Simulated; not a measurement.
# Th2Mg4, a composed functional: a self-consistent calculation at fixed positions

Program: an electronic-structure code (development build), plane waves with its own PAW datasets. The cell is a known structure type with other elements put in, at an estimated volume, with no exact symmetry. It was generated, and needn't be a real material.

## Input

Lengths are in Å, energies in eV and positions fractional. Keys for the starting density, mixing and convergence are left out.

```yaml
crystal:
  lattice:
    - [-0.00910538, 4.25848635, 4.23720556]
    - [4.36809297, -0.06711083, 4.29521101]
    - [4.34651903, 4.29491687, -0.0455359]
  atoms:
    - { symbol: Th, position: [0.027031, 0.025011, 0.014909] }
    - { symbol: Th, position: [0.160483, 0.266745, 0.267499] }
    - { symbol: Mg, position: [0.643247, 0.662132, 0.625623] }
    - { symbol: Mg, position: [0.137065, 0.652481, 0.609687] }
    - { symbol: Mg, position: [0.609448, 0.607687, 0.09519] }
    - { symbol: Mg, position: [0.653413, 0.115153, 0.657223] }
kpoints:
  mp_grid: { grid: [4, 4, 4], shift: [0.0, 0.5, 0.0] }
magnetization:
  spin_polarized: false
scf:
  occupations: { method: fermi_dirac }
  lower_state_search: "off"
hamiltonian:
  pseudopotentials: { kind: paw }
  xc: { exchange: { pbe: 0.48, b88: 0.52 }, correlation: pbe }
basis:
  ecutwfc: 420
```

## Result

- Free energy: -34219.0395 eV per cell, -5703.1732 eV per atom (its zero depends on the PAW datasets)
- Energy extrapolated to zero smearing: -34218.9451 eV per cell
- Valence electrons: 64
- k-points at the start of the run: 32
- Spin: not polarised

Electrons near each atom are the smooth valence density's integral over a sphere (radii in Å: Th 1.40, Mg 1.40). The spheres may overlap, only waves up to 11 Å⁻¹ are summed, and the values aren't ionic charges.

| Atom | Electrons |
|---|---|
| Th 1 | 8.54 |
| Th 2 | 8.55 |
| Mg 3 | 8.98 |
| Mg 4 | 8.98 |
| Mg 5 | 9.03 |
| Mg 6 | 9.01 |

Long-wave Fourier components of the smooth valence density, as its integral over the cell times exp(-iG·r), in electrons:

| h k l | d, Å | Re | Im |
|---|---|---|---|
| 0 1 0 | 5.045 | -2.84 | 5.10 |
| 0 0 1 | 5.012 | -3.46 | 5.49 |
| 1 0 0 | 4.955 | 0.43 | 4.93 |
| 1 1 1 | 4.941 | -5.78 | -9.28 |
| 0 1 1 | 4.362 | -3.90 | -0.45 |
| 1 0 1 | 4.309 | -6.09 | -4.43 |
| 1 1 0 | 4.288 | 2.23 | -4.81 |
| 0 1 -1 | 3.077 | 7.63 | -5.08 |
| 1 -1 0 | 3.076 | 7.12 | 4.17 |
| 1 2 1 | 3.062 | 7.06 | 5.80 |
| 1 1 2 | 3.055 | 7.66 | -6.38 |
| 1 0 -1 | 3.054 | 6.89 | 3.33 |
| 2 1 1 | 3.004 | 4.47 | 5.59 |
| 0 2 1 | 2.636 | 18.0 | 5.16 |

This state isn't known to be the ground state.
